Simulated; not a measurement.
# VO2Li, PBE with spin-orbit coupling: a self-consistent calculation at fixed positions

Program: an electronic-structure code (development build), plane waves with its own PAW datasets. The cell is strained, with displaced atoms. It was generated, and needn't be a real material.

## Input

Lengths are in Å, energies in eV and positions fractional. Keys for the starting density, mixing and convergence are left out.

```yaml
crystal:
  lattice:
    - [2.884607, 0.099283, 0.022637]
    - [-1.356322, 2.431376, -0.062633]
    - [-1.374354, 0.674523, 4.883488]
  atoms:
    - { symbol: V, position: [0.497495, 0.517119, 0.500569], spin: 2, spin_axis: [-0.26854, 0.1318, 0.95421] }
    - { symbol: O, position: [0.245103, 0.753599, 0.734029] }
    - { symbol: O, position: [0.765336, 0.243336, 0.272299] }
    - { symbol: Li, position: [0.002251, 0.02109, 0.00257] }
kpoints:
  mp_grid: { grid: [7, 7, 4], shift: [0.5, 0.0, 0.5] }
magnetization:
  noncollinear: true
  spin_orbit: true
scf:
  occupations: { method: fermi_dirac, width: 0.0109 }
hamiltonian:
  pseudopotentials: { kind: paw_fr }
  xc: pbe
basis:
  ecutwfc: 420
```

## Result

- Free energy: -4255.8599 eV per cell, -1063.9650 eV per atom (its zero depends on the PAW datasets)
- Energy extrapolated to zero smearing: -4255.8594 eV per cell
- Valence electrons: 28
- k-points at the start of the run: 196
- Spin: spinor wavefunctions
- Total spin moment of the cell: about (-0.4, 1.2, 1.4) μB

Electrons near each atom are the smooth valence density's integral over a sphere (radii in Å: V 1.40, O 0.95, Li 1.40). The spheres may overlap, only waves up to 11 Å⁻¹ are summed, and the values aren't ionic charges. The spin moments are the program's own, under a smooth weight round each atom that overlaps its neighbours', so an atom can show some of a neighbour's spin and they needn't add up to the total.

| Atom | Electrons | Spin moment (x, y, z), μB |
|---|---|---|
| V 1 | 13.10 | -0.36, 0.97, 1.17 |
| O 2 | 5.77 | -0.06, 0.17, 0.20 |
| O 3 | 5.77 | -0.06, 0.17, 0.21 |
| Li 4 | 3.39 | -0.01, 0.01, 0.02 |

Long-wave Fourier components of the smooth valence density, as its integral over the cell times exp(-iG·r), in electrons:

| h k l | d, Å | Re | Im |
|---|---|---|---|
| 0 0 1 | 4.908 | -9.58 | 0.03 |
| 1 0 0 | 2.527 | -5.07 | -0.15 |
| 0 1 0 | 2.458 | -5.13 | 0.54 |
| 0 0 2 | 2.454 | 1.30 | 0.20 |
| 1 0 -1 | 2.429 | 1.07 | 0.24 |
| 1 -1 -1 | 2.371 | -5.00 | -0.65 |
| 1 -1 0 | 2.321 | 1.06 | 1.34 |
| 0 1 1 | 2.316 | 1.05 | -0.93 |
| 1 0 1 | 2.100 | 14.0 | -0.31 |
| 0 1 -1 | 2.095 | 13.9 | -0.62 |
| 1 -1 -2 | 1.988 | 13.1 | 0.95 |
| 1 0 -2 | 1.941 | -3.08 | -0.10 |
| 1 -1 1 | 1.902 | -2.72 | -0.58 |
| 0 1 2 | 1.856 | -2.68 | 0.34 |

This state isn't known to be the ground state.
